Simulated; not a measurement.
# Fe2V4O8, PBE: a self-consistent calculation at fixed positions

Program: an electronic-structure code (development build), plane waves with its own PAW datasets. The cell is a slab in vacuum. It was generated, and needn't be a real material.

## Input

Lengths are in Å, energies in eV and positions fractional. Keys for the starting density, mixing and convergence are left out.

```yaml
crystal:
  lattice:
    - [6.085967, 0.0, 0.0]
    - [3.044876, 5.138827, 0.0]
    - [0.0, 0.0, 20.7585494]
  atoms:
    - { symbol: Fe, position: [0.106694, 0.076928, 0.44557348] }
    - { symbol: Fe, position: [0.450299, 0.422733, 0.50579635] }
    - { symbol: V, position: [0.969614, 0.899106, 0.59053016] }
    - { symbol: V, position: [0.772425, 0.756285, 0.47595729] }
    - { symbol: V, position: [0.95488, 0.422992, 0.58980123] }
    - { symbol: V, position: [0.470911, 0.910952, 0.58903794] }
    - { symbol: O, position: [0.630065, 0.600949, 0.53521194] }
    - { symbol: O, position: [0.122395, 0.077554, 0.5422813] }
    - { symbol: O, position: [0.649396, 0.044043, 0.53535396] }
    - { symbol: O, position: [0.462024, 0.900482, 0.41508396] }
    - { symbol: O, position: [0.424672, 0.415699, 0.40946985] }
    - { symbol: O, position: [0.917286, 0.905259, 0.41253339] }
    - { symbol: O, position: [0.094768, 0.600998, 0.53463347] }
    - { symbol: O, position: [0.923933, 0.440305, 0.41676684] }
kpoints:
  mp_grid: { grid: [4, 4, 1], shift: [0.0, 0.0, 0.0] }
magnetization:
  spin_polarized: false
scf:
  occupations: { method: fermi_dirac, width: 0.0289 }
  lower_state_search: "off"
hamiltonian:
  pseudopotentials: { kind: paw }
  xc: pbe
efield:
  axis: 3
  dipole_correction: true
  amplitude: 0.046
basis:
  ecutwfc: 420
```

## Result

- Free energy: -25136.7492 eV per cell, -1795.4821 eV per atom (its zero depends on the PAW datasets)
- Energy extrapolated to zero smearing: -25136.7085 eV per cell
- Valence electrons: 132
- k-points at the start of the run: 10
- Spin: not polarised

Electrons near each atom are the smooth valence density's integral over a sphere (radii in Å: Fe 1.40, V 1.40, O 0.95). The spheres may overlap, only waves up to 11 Å⁻¹ are summed, and the values aren't ionic charges.

| Atom | Electrons |
|---|---|
| Fe 1 | 15.63 |
| Fe 2 | 15.70 |
| V 3 | 12.32 |
| V 4 | 12.72 |
| V 5 | 12.19 |
| V 6 | 12.31 |
| O 7 | 5.72 |
| O 8 | 5.67 |
| O 9 | 5.72 |
| O 10 | 5.41 |
| O 11 | 5.23 |
| O 12 | 5.41 |
| O 13 | 5.71 |
| O 14 | 5.42 |

Long-wave Fourier components of the smooth valence density, as the integral over the cell of the density times exp(-iG·r), in electrons:

| h k l | d, Å | Re | Im |
|---|---|---|---|
| 0 0 1 | 20.759 | -119 | 6.89 |
| 0 0 2 | 10.379 | 86.6 | -10.8 |
| 0 0 3 | 6.920 | -44.3 | 10.5 |
| 1 1 0 | 5.238 | -6.97 | -6.76 |
| 1 0 0 | 5.236 | 10.4 | 3.92 |
| 0 0 4 | 5.190 | 5.48 | -7.03 |
| 0 1 0 | 5.139 | 9.05 | 8.91 |
| 1 1 1 | 5.078 | 6.13 | 1.36 |
| 1 1 -1 | 5.078 | 5.12 | 9.12 |
| 1 0 1 | 5.077 | -10.5 | -1.37 |
| 1 0 -1 | 5.077 | -5.80 | -5.75 |
| 0 1 1 | 4.988 | -10.9 | -6.94 |
| 0 1 -1 | 4.988 | -3.26 | -8.50 |
| 1 1 2 | 4.676 | -2.04 | 5.08 |

This state isn't known to be the ground state. Spin polarisation was switched off, and a magnetic state may lie much lower.
